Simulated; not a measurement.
# Cu4S6Sn2Rh, PBE: a self-consistent calculation at fixed positions

Program: an electronic-structure code (development build), plane waves with its own PAW datasets. The cell is a crystal's, with a point defect. It was generated, and needn't be a real material.

## Input

Lengths are in Å, energies in eV and positions fractional. Keys for the starting density, mixing and convergence are left out.

```yaml
crystal:
  lattice:
    - [6.73454, -0.136123, -0.047465]
    - [3.485296, -6.087385, 0.114538]
    - [2.284733, 0.105424, -6.203262]
  atoms:
    - { symbol: Cu, position: [0.240503, 0.4964, 0.51111], spin: 1.0 }
    - { symbol: Cu, position: [0.777499, 0.495179, 0.994107], spin: 1.0 }
    - { symbol: Cu, position: [0.35954, 0.177492, 0.030987], spin: 1.0 }
    - { symbol: Cu, position: [0.553316, 0.828887, 0.546472], spin: 1.0 }
    - { symbol: S, position: [0.744481, 0.171076, 0.906549] }
    - { symbol: S, position: [0.958865, 0.853883, 0.368148] }
    - { symbol: S, position: [0.608106, 0.524622, 0.370934] }
    - { symbol: S, position: [0.121218, 0.478421, 0.892874] }
    - { symbol: S, position: [0.477718, 0.812471, 0.879969] }
    - { symbol: S, position: [0.266687, 0.175355, 0.402917] }
    - { symbol: Sn, position: [0.103015, 0.82577, 0.978072] }
    - { symbol: Sn, position: [0.910682, 0.162813, 0.524134] }
    - { symbol: Rh, position: [0.83456, 0.810528, 0.732021], spin: 1.0 }
kpoints:
  mp_grid: { grid: [4, 3, 3], shift: [0.0, 0.5, 0.5] }
magnetization:
  spin_polarized: true
scf:
  occupations: { method: fermi_dirac }
hamiltonian:
  pseudopotentials: { kind: paw }
  xc: pbe
total_charge: 1
basis:
  ecutwfc: 420
```

## Result

- Free energy: -50374.2134 eV per cell, -3874.9395 eV per atom (its zero depends on the PAW datasets)
- Energy extrapolated to zero smearing: -50374.0785 eV per cell
- Valence electrons: 156
- k-points at the start of the run: 19
- Spin: collinear, with every site's spin moment under 0.01 μB

Electrons near each atom are the smooth valence density's integral over a sphere (radii in Å: Cu 1.40, S 1.32, Sn 1.40, Rh 1.40). The spheres may overlap, only waves up to 11 Å⁻¹ are summed, and the values aren't ionic charges.

| Atom | Electrons |
|---|---|
| Cu 1 | 18.49 |
| Cu 2 | 18.71 |
| Cu 3 | 18.57 |
| Cu 4 | 18.69 |
| S 5 | 5.39 |
| S 6 | 5.57 |
| S 7 | 5.26 |
| S 8 | 5.55 |
| S 9 | 5.74 |
| S 10 | 5.43 |
| Sn 11 | 12.36 |
| Sn 12 | 12.41 |
| Rh 13 | 16.57 |

Long-wave Fourier components of the smooth valence density, as its integral over the cell times exp(-iG·r), in electrons:

| h k l | d, Å | Re | Im |
|---|---|---|---|
| 0 0 1 | 6.182 | -0.55 | 21.0 |
| 0 1 0 | 6.011 | -2.33 | 12.9 |
| 1 1 0 | 5.705 | -22.4 | 3.63 |
| 1 0 0 | 5.458 | 1.77 | 4.09 |
| 1 1 1 | 4.999 | -12.2 | -17.4 |
| 1 0 1 | 4.982 | -11.0 | 9.39 |
| 0 1 -1 | 4.416 | 16.6 | -17.7 |
| 0 1 1 | 4.210 | -21.0 | -7.34 |
| 1 1 -1 | 3.682 | 2.55 | -2.02 |
| 1 0 -1 | 3.554 | 17.8 | -1.08 |
| 1 2 0 | 3.466 | -4.34 | -0.59 |
| 2 1 1 | 3.320 | 0.47 | -12.2 |
| 1 -1 0 | 3.301 | 11.5 | 1.15 |
| 1 2 1 | 3.243 | 22.3 | 66.0 |

This state isn't known to be the ground state.
